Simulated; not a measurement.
# Li8I4Cl4, revPBE: a self-consistent calculation at fixed positions

Program: an electronic-structure code (development build), plane waves with its own PAW datasets. The cell is a known structure type with other elements put in, at an estimated volume. It was generated, and needn't be a real material.

## Input

Lengths are in Å, energies in eV and positions fractional. Keys for the starting density, mixing and convergence are left out.

```yaml
crystal:
  lattice:
    - [6.764087, 0.0, 0.0]
    - [7.8e-05, 6.764087, 0.0]
    - [3.9e-05, 3.9e-05, 8.898304]
  atoms:
    - { symbol: Li, position: [0.7501, 0.2501, 0.66262] }
    - { symbol: Li, position: [0.2499, 0.7499, 0.66262] }
    - { symbol: Li, position: [0.2501, 0.2499, 0.66261] }
    - { symbol: Li, position: [0.7499, 0.7501, 0.66261] }
    - { symbol: Li, position: [0.2501, 0.7501, 0.16262] }
    - { symbol: Li, position: [0.7499, 0.2499, 0.16261] }
    - { symbol: Li, position: [0.7501, 0.7499, 0.16261] }
    - { symbol: Li, position: [0.2499, 0.2501, 0.16261] }
    - { symbol: I, position: [0.0, 0.0, 0.50689] }
    - { symbol: I, position: [0.5, 0.5, 0.50689] }
    - { symbol: I, position: [0.5, 0.5, 0.00689] }
    - { symbol: I, position: [0.0, 0.0, 0.00689] }
    - { symbol: Cl, position: [0.0, 0.5, 0.258] }
    - { symbol: Cl, position: [0.5, 0.0, 0.258] }
    - { symbol: Cl, position: [0.5, 0.0, 0.758] }
    - { symbol: Cl, position: [0.0, 0.5, 0.758] }
kpoints:
  mp_grid: { grid: [3, 3, 2], shift: [0.5, 0.5, 0.5] }
magnetization:
  spin_polarized: false
scf:
  occupations: { method: gaussian, width: 0.0109 }
  lower_state_search: "off"
hamiltonian:
  pseudopotentials: { kind: paw }
  xc: revpbe
basis:
  ecutwfc: 420
```

## Result

- Free energy: -36071.8708 eV per cell, -2254.4919 eV per atom (its zero depends on the PAW datasets)
- Energy extrapolated to zero smearing: -36071.8708 eV per cell
- Valence electrons: 120
- k-points at the start of the run: 6
- Spin: not polarised

Electrons near each atom are the smooth valence density's integral over a sphere (radii in Å: Li 1.40, I 1.40, Cl 1.28). The spheres may overlap, only waves up to 11 Å⁻¹ are summed, and the values aren't ionic charges.

| Atom | Electrons |
|---|---|
| Li 1 | 2.57 |
| Li 2 | 2.57 |
| Li 3 | 2.57 |
| Li 4 | 2.57 |
| Li 5 | 2.57 |
| Li 6 | 2.57 |
| Li 7 | 2.57 |
| Li 8 | 2.57 |
| I 9 | 15.18 |
| I 10 | 15.18 |
| I 11 | 15.18 |
| I 12 | 15.18 |
| Cl 13 | 6.24 |
| Cl 14 | 6.24 |
| Cl 15 | 6.24 |
| Cl 16 | 6.24 |

Long-wave Fourier components of the smooth valence density, as its integral over the cell times exp(-iG·r), in electrons:

| h k l | d, Å | Re | Im |
|---|---|---|---|
| 1 1 0 | 4.783 | 32.6 | 0.00 |
| 1 -1 0 | 4.783 | 32.6 | 0.00 |
| 0 0 2 | 4.449 | 24.0 | -18.3 |
| 0 2 0 | 3.382 | 46.2 | 0.00 |
| 2 0 0 | 3.382 | 46.2 | 0.00 |
| 1 1 2 | 3.258 | 59.0 | -5.45 |
| 1 1 -2 | 3.258 | 59.0 | 5.45 |
| 1 -1 -2 | 3.258 | 59.0 | 5.45 |
| 1 -1 2 | 3.258 | 59.0 | -5.45 |
| 2 0 2 | 2.692 | 30.8 | 10.2 |
| 0 2 2 | 2.692 | 30.8 | 10.2 |
| 2 0 -2 | 2.692 | 30.8 | -10.2 |
| 0 2 -2 | 2.692 | 30.8 | -10.2 |

This state isn't known to be the ground state.
